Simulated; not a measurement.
# CoZn3F12K4, PBEsol +U: a self-consistent calculation at fixed positions

Program: an electronic-structure code (development build), plane waves with its own PAW datasets. The cell is a crystal's, with a point defect. It was generated, and needn't be a real material.

## Input

Lengths are in Å, energies in eV and positions fractional. Keys for the starting density, mixing and convergence are left out.

```yaml
crystal:
  lattice:
    - [4.10766057, 4.10766057, 0.0]
    - [-4.10766057, 4.10766057, 0.0]
    - [0.0, 0.0, 8.21532114]
  atoms:
    - { symbol: Co, position: [0.0, 0.0, 0.0], spin: 3.0 }
    - { symbol: Zn, position: [0.0, 0.0, 0.5] }
    - { symbol: Zn, position: [0.5, 0.5, 0.0] }
    - { symbol: Zn, position: [0.5, 0.5, 0.5] }
    - { symbol: F, position: [0.25, 0.75, 0.0] }
    - { symbol: F, position: [0.25, 0.75, 0.5] }
    - { symbol: F, position: [0.75, 0.25, 0.0] }
    - { symbol: F, position: [0.75, 0.25, 0.5] }
    - { symbol: F, position: [0.25, 0.25, 0.0] }
    - { symbol: F, position: [0.25, 0.25, 0.5] }
    - { symbol: F, position: [0.75, 0.75, 0.0] }
    - { symbol: F, position: [0.75, 0.75, 0.5] }
    - { symbol: F, position: [0.0, 0.0, 0.25] }
    - { symbol: F, position: [0.0, 0.0, 0.75] }
    - { symbol: F, position: [0.5, 0.5, 0.25] }
    - { symbol: F, position: [0.5, 0.5, 0.75] }
    - { symbol: K, position: [0.5, 0.0, 0.25] }
    - { symbol: K, position: [0.5, 0.0, 0.75] }
    - { symbol: K, position: [0.0, 0.5, 0.25] }
    - { symbol: K, position: [0.0, 0.5, 0.75] }
kpoints:
  mp_grid: { grid: [3, 3, 3], shift: [0.5, 0.5, 0.5] }
magnetization:
  spin_polarized: true
scf:
  occupations: { method: fermi_dirac }
hamiltonian:
  pseudopotentials: { kind: paw }
  xc: pbesol
  hubbard:
    projectors: all-electron-ortho-atomic
    sites: [{ species: Co, l: d, u_eff: 3.01 }]
basis:
  ecutwfc: 420
```

## Result

- Free energy: -30620.0700 eV per cell, -1531.0035 eV per atom (its zero depends on the PAW datasets)
- Energy extrapolated to zero smearing: -30620.0700 eV per cell
- Valence electrons: 173
- k-points at the start of the run: 14 (the crystal's symmetry wasn't imposed)
- Spin: collinear
- Total spin moment of the cell: about 3.0 μB

Electrons near each atom are the smooth valence density's integral over a sphere (radii in Å: Co 1.39, Zn 1.40, F 0.96, K 1.40). The spheres may overlap, only waves up to 11 Å⁻¹ are summed, and the values aren't ionic charges. The spin moments are the program's own, from other spheres that don't overlap.

| Atom | Electrons | Spin moment, μB |
|---|---|---|
| Co 1 | 16.37 | 2.60 |
| Zn 2 | 11.47 | 0.00 |
| Zn 3 | 11.47 | 0.01 |
| Zn 4 | 11.47 | 0.00 |
| F 5 | 6.69 | 0.03 |
| F 6 | 6.69 | 0.00 |
| F 7 | 6.69 | 0.03 |
| F 8 | 6.69 | 0.00 |
| F 9 | 6.69 | 0.03 |
| F 10 | 6.69 | 0.00 |
| F 11 | 6.69 | 0.03 |
| F 12 | 6.69 | 0.00 |
| F 13 | 6.69 | 0.03 |
| F 14 | 6.69 | 0.03 |
| F 15 | 6.69 | 0.00 |
| F 16 | 6.69 | 0.00 |
| K 17 | 7.81 | 0.00 |
| K 18 | 7.81 | 0.00 |
| K 19 | 7.81 | 0.00 |
| K 20 | 7.81 | 0.00 |

Eigenvalues of the Hubbard occupation matrices (spin up; spin down):

- Co 1 3d: 0.99 0.99 1.00 1.00 1.00; 0.04 0.10 0.10 1.00 1.00

Long-wave Fourier components of the smooth valence density, as its integral over the cell times exp(-iG·r), in electrons:

| h k l | d, Å | Re | Im |
|---|---|---|---|
| 0 0 1 | 8.215 | 4.85 | 0.00 |
| 0 1 0 | 5.809 | 4.70 | 0.00 |
| 1 0 0 | 5.809 | 4.72 | 0.00 |
| 0 1 1 | 4.743 | 4.57 | 0.00 |
| 0 1 -1 | 4.743 | 4.57 | 0.00 |
| 1 0 1 | 4.743 | 4.59 | 0.00 |
| 1 0 -1 | 4.743 | 4.57 | 0.00 |
| 0 0 2 | 4.108 | 42.1 | 0.00 |
| 1 1 0 | 4.108 | 42.1 | 0.00 |
| 1 -1 0 | 4.108 | 42.1 | 0.00 |
| 1 1 1 | 3.674 | 4.34 | 0.00 |
| 1 1 -1 | 3.674 | 4.30 | 0.00 |
| 1 -1 1 | 3.674 | 4.34 | 0.00 |
| 1 -1 -1 | 3.674 | 4.30 | 0.00 |

This state isn't known to be the ground state.
